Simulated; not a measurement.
# In4O8Cd2, PBE: a self-consistent calculation at fixed positions

Program: an electronic-structure code (development build), plane waves with its own PAW datasets. The cell is a slab in vacuum. It was generated, and needn't be a real material.

## Input

Lengths are in Å, energies in eV and positions fractional. Keys for the starting density, mixing and convergence are left out.

```yaml
crystal:
  lattice:
    - [6.48635, 0.0, 0.0]
    - [3.230901, 5.636695, 0.0]
    - [0.0, 0.0, 21.30379345]
  atoms:
    - { symbol: In, position: [0.900255, 0.947685, 0.59622797] }
    - { symbol: In, position: [0.932376, 0.430499, 0.59540483] }
    - { symbol: In, position: [0.414678, 0.998354, 0.60101003] }
    - { symbol: In, position: [0.732031, 0.742953, 0.47759418] }
    - { symbol: O, position: [0.938042, 0.866911, 0.41152716] }
    - { symbol: O, position: [0.584196, 0.061176, 0.54224981] }
    - { symbol: O, position: [0.424352, 0.944829, 0.40352736] }
    - { symbol: O, position: [0.39919, 0.435973, 0.39898997] }
    - { symbol: O, position: [0.873131, 0.464424, 0.41557001] }
    - { symbol: O, position: [0.580242, 0.619912, 0.53962615] }
    - { symbol: O, position: [0.070087, 0.105978, 0.53730898] }
    - { symbol: O, position: [0.058583, 0.586496, 0.53397736] }
    - { symbol: Cd, position: [0.055265, 0.103718, 0.45610455] }
    - { symbol: Cd, position: [0.376818, 0.480934, 0.48996739] }
kpoints:
  mp_grid: { grid: [3, 3, 1], shift: [0.0, 0.5, 0.0] }
magnetization:
  spin_polarized: false
scf:
  occupations: { method: gaussian, width: 0.0106 }
  lower_state_search: "off"
hamiltonian:
  pseudopotentials: { kind: paw }
  xc: pbe
efield:
  axis: 3
  dipole_correction: true
basis:
  ecutwfc: 420
```

## Result

- Free energy: -43419.9089 eV per cell, -3101.4221 eV per atom (its zero depends on the PAW datasets)
- Energy extrapolated to zero smearing: -43419.9071 eV per cell
- Valence electrons: 140
- k-points at the start of the run: 5
- Spin: not polarised

Electrons near each atom are the smooth valence density's integral over a sphere (radii in Å: In 1.40, O 0.95, Cd 1.40). The spheres may overlap, only waves up to 11 Å⁻¹ are summed, and the values aren't ionic charges.

| Atom | Electrons |
|---|---|
| In 1 | 11.44 |
| In 2 | 11.52 |
| In 3 | 11.76 |
| In 4 | 11.69 |
| O 5 | 5.29 |
| O 6 | 5.76 |
| O 7 | 5.25 |
| O 8 | 5.27 |
| O 9 | 5.40 |
| O 10 | 5.61 |
| O 11 | 5.82 |
| O 12 | 5.69 |
| Cd 13 | 19.35 |
| Cd 14 | 18.97 |

Long-wave Fourier components of the smooth valence density, as its integral over the cell times exp(-iG·r), in electrons:

| h k l | d, Å | Re | Im |
|---|---|---|---|
| 0 0 1 | 21.304 | -126 | 6.02 |
| 0 0 2 | 10.652 | 89.5 | -7.95 |
| 0 0 3 | 7.101 | -44.7 | 4.41 |
| 0 1 0 | 5.637 | 6.35 | 0.86 |
| 1 0 0 | 5.628 | 12.1 | -0.87 |
| 1 1 0 | 5.617 | -4.81 | -7.96 |
| 0 1 1 | 5.449 | -3.61 | 4.36 |
| 0 1 -1 | 5.449 | -3.92 | -6.15 |
| 1 0 1 | 5.441 | -14.8 | 3.52 |
| 1 0 -1 | 5.441 | -6.15 | -0.67 |
| 1 1 1 | 5.431 | 3.57 | -0.52 |
| 1 1 -1 | 5.431 | 1.95 | 13.9 |
| 0 0 4 | 5.326 | 6.63 | 2.66 |
| 0 1 2 | 4.982 | -2.77 | -6.51 |

This state isn't known to be the ground state.
